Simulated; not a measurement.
# Na4Sn2S6, r2SCAN: a self-consistent calculation at fixed positions

Program: an electronic-structure code (development build), plane waves with its own PAW datasets. The cell is a known structure type with other elements put in, at an estimated volume. It was generated, and needn't be a real material.

## Input

Lengths are in Å, energies in eV and positions fractional. Keys for the starting density, mixing and convergence are left out.

```yaml
crystal:
  lattice:
    - [3.513499, 6.08355, 0.0]
    - [3.513499, -6.08355, 0.0]
    - [2.348033, 0.0, -6.625115]
  atoms:
    - { symbol: Na, position: [0.09265, 0.92633, 0.96022] }
    - { symbol: Na, position: [0.92633, 0.09265, 0.46022] }
    - { symbol: Na, position: [0.76648, 0.26154, 0.96062] }
    - { symbol: Na, position: [0.26154, 0.76648, 0.46062] }
    - { symbol: Sn, position: [0.43115, 0.60183, 0.95794] }
    - { symbol: Sn, position: [0.60183, 0.43115, 0.45794] }
    - { symbol: S, position: [0.82424, 0.00336, 0.85078] }
    - { symbol: S, position: [0.00336, 0.82424, 0.35078] }
    - { symbol: S, position: [0.65247, 0.11665, 0.32748] }
    - { symbol: S, position: [0.11665, 0.65247, 0.82748] }
    - { symbol: S, position: [0.45628, 0.27532, 0.86354] }
    - { symbol: S, position: [0.27532, 0.45628, 0.36354] }
kpoints:
  mp_grid: { grid: [3, 3, 3], shift: [0.0, 0.0, 0.5] }
magnetization:
  spin_polarized: false
scf:
  occupations: { method: fermi_dirac, width: 0.0229 }
  lower_state_search: "off"
hamiltonian:
  pseudopotentials: { kind: paw }
  xc: r2scan
basis:
  ecutwfc: 500
```

## Result

- Free energy: -23472.4230 eV per cell, -1956.0352 eV per atom (its zero depends on the PAW datasets)
- Energy extrapolated to zero smearing: -23472.4230 eV per cell
- Valence electrons: 100
- k-points at the start of the run: 10
- Spin: not polarised

Electrons near each atom are the smooth valence density's integral over a sphere (radii in Å: Na 1.40, Sn 1.40, S 1.32). The spheres may overlap, only waves up to 11 Å⁻¹ are summed, and the values aren't ionic charges.

| Atom | Electrons |
|---|---|
| Na 1 | 8.76 |
| Na 2 | 8.76 |
| Na 3 | 8.81 |
| Na 4 | 8.81 |
| Sn 5 | 11.97 |
| Sn 6 | 11.97 |
| S 7 | 5.31 |
| S 8 | 5.31 |
| S 9 | 5.29 |
| S 10 | 5.29 |
| S 11 | 5.29 |
| S 12 | 5.29 |

Long-wave Fourier components of the smooth valence density, as its integral over the cell times exp(-iG·r), in electrons:

| h k l | d, Å | Re | Im |
|---|---|---|---|
| 1 -1 0 | 6.084 | 1.71 | 0.00 |
| 0 1 0 | 5.817 | -2.95 | 0.20 |
| 1 0 0 | 5.817 | -2.95 | 0.20 |
| 0 1 1 | 5.191 | -0.02 | 1.36 |
| 1 0 1 | 5.191 | 0.02 | -1.36 |
| 1 -1 1 | 4.481 | -0.44 | 4.06 |
| 1 -1 -1 | 4.481 | 0.44 | 4.06 |
| 0 1 -1 | 3.847 | 1.94 | 1.54 |
| 1 0 -1 | 3.847 | -1.94 | -1.54 |
| 1 -2 0 | 3.459 | -1.60 | 1.26 |
| 2 -1 0 | 3.459 | -1.60 | -1.26 |
| 0 1 2 | 3.329 | -2.75 | -0.20 |
| 1 0 2 | 3.329 | -2.75 | -0.20 |
| 0 0 2 | 3.313 | 33.1 | 39.3 |

This state isn't known to be the ground state.
